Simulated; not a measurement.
# P2Yb2O8, r2SCAN: a self-consistent calculation at fixed positions

Program: an electronic-structure code (development build), plane waves with its own PAW datasets. The cell is a known structure type with other elements put in, at an estimated volume. It was generated, and needn't be a real material.

## Input

Lengths are in Å, energies in eV and positions fractional. Keys for the starting density, mixing and convergence are left out.

```yaml
crystal:
  lattice:
    - [2.665396, 3.957334, 0.0]
    - [2.665396, -3.957334, 0.0]
    - [0.0, 0.0, -6.986844]
  atoms:
    - { symbol: P, position: [0.358, 0.642, 0.75] }
    - { symbol: P, position: [0.642, 0.358, 0.25] }
    - { symbol: Yb, position: [0.0, 0.0, 0.0] }
    - { symbol: Yb, position: [0.0, 0.0, 0.5] }
    - { symbol: O, position: [0.706, 0.766, 0.75] }
    - { symbol: O, position: [0.294, 0.234, 0.25] }
    - { symbol: O, position: [0.766, 0.706, 0.25] }
    - { symbol: O, position: [0.234, 0.294, 0.75] }
    - { symbol: O, position: [0.246, 0.754, 0.93] }
    - { symbol: O, position: [0.754, 0.246, 0.43] }
    - { symbol: O, position: [0.754, 0.246, 0.07] }
    - { symbol: O, position: [0.246, 0.754, 0.57] }
kpoints:
  mp_grid: { grid: [4, 4, 3], shift: [0.0, 0.0, 0.5] }
magnetization:
  spin_polarized: false
scf:
  occupations: { method: methfessel_paxton, width: 0.049 }
  lower_state_search: standard
hamiltonian:
  pseudopotentials: { kind: paw }
  xc: r2scan
basis:
  ecutwfc: 500
```

## Result

- Free energy: -33691.5596 eV per cell, -2807.6300 eV per atom (its zero depends on the PAW datasets)
- Energy extrapolated to zero smearing: -33691.5572 eV per cell
- Valence electrons: 106
- k-points at the start of the run: 14
- Spin: not polarised

Electrons near each atom are the smooth valence density's integral over a sphere (radii in Å: P 1.39, Yb 1.40, O 0.95). The spheres may overlap, only waves up to 11 Å⁻¹ are summed, and the values aren't ionic charges.

| Atom | Electrons |
|---|---|
| P 1 | 9.77 |
| P 2 | 9.77 |
| Yb 3 | 22.39 |
| Yb 4 | 22.39 |
| O 5 | 5.98 |
| O 6 | 5.98 |
| O 7 | 5.98 |
| O 8 | 5.98 |
| O 9 | 5.99 |
| O 10 | 5.99 |
| O 11 | 5.99 |
| O 12 | 5.99 |

Long-wave Fourier components of the smooth valence density, as its integral over the cell times exp(-iG·r), in electrons:

| h k l | d, Å | Re | Im |
|---|---|---|---|
| 0 1 0 | 4.421 | 34.2 | 0.00 |
| 1 0 0 | 4.421 | 34.2 | 0.00 |
| 1 -1 0 | 3.957 | 34.6 | 0.00 |
| 0 1 1 | 3.736 | -12.4 | 0.00 |
| 0 1 -1 | 3.736 | 12.4 | 0.00 |
| 1 0 1 | 3.736 | 12.4 | 0.00 |
| 1 0 -1 | 3.736 | -12.4 | 0.00 |
| 0 0 2 | 3.493 | 24.3 | 0.00 |
| 1 -1 1 | 3.443 | -10.4 | 0.00 |
| 1 -1 -1 | 3.443 | 10.4 | 0.00 |
| 0 1 2 | 2.741 | 34.2 | 0.00 |
| 0 1 -2 | 2.741 | 34.2 | 0.00 |
| 1 0 2 | 2.741 | 34.2 | 0.00 |
| 1 0 -2 | 2.741 | 34.2 | 0.00 |

This state isn't known to be the ground state.
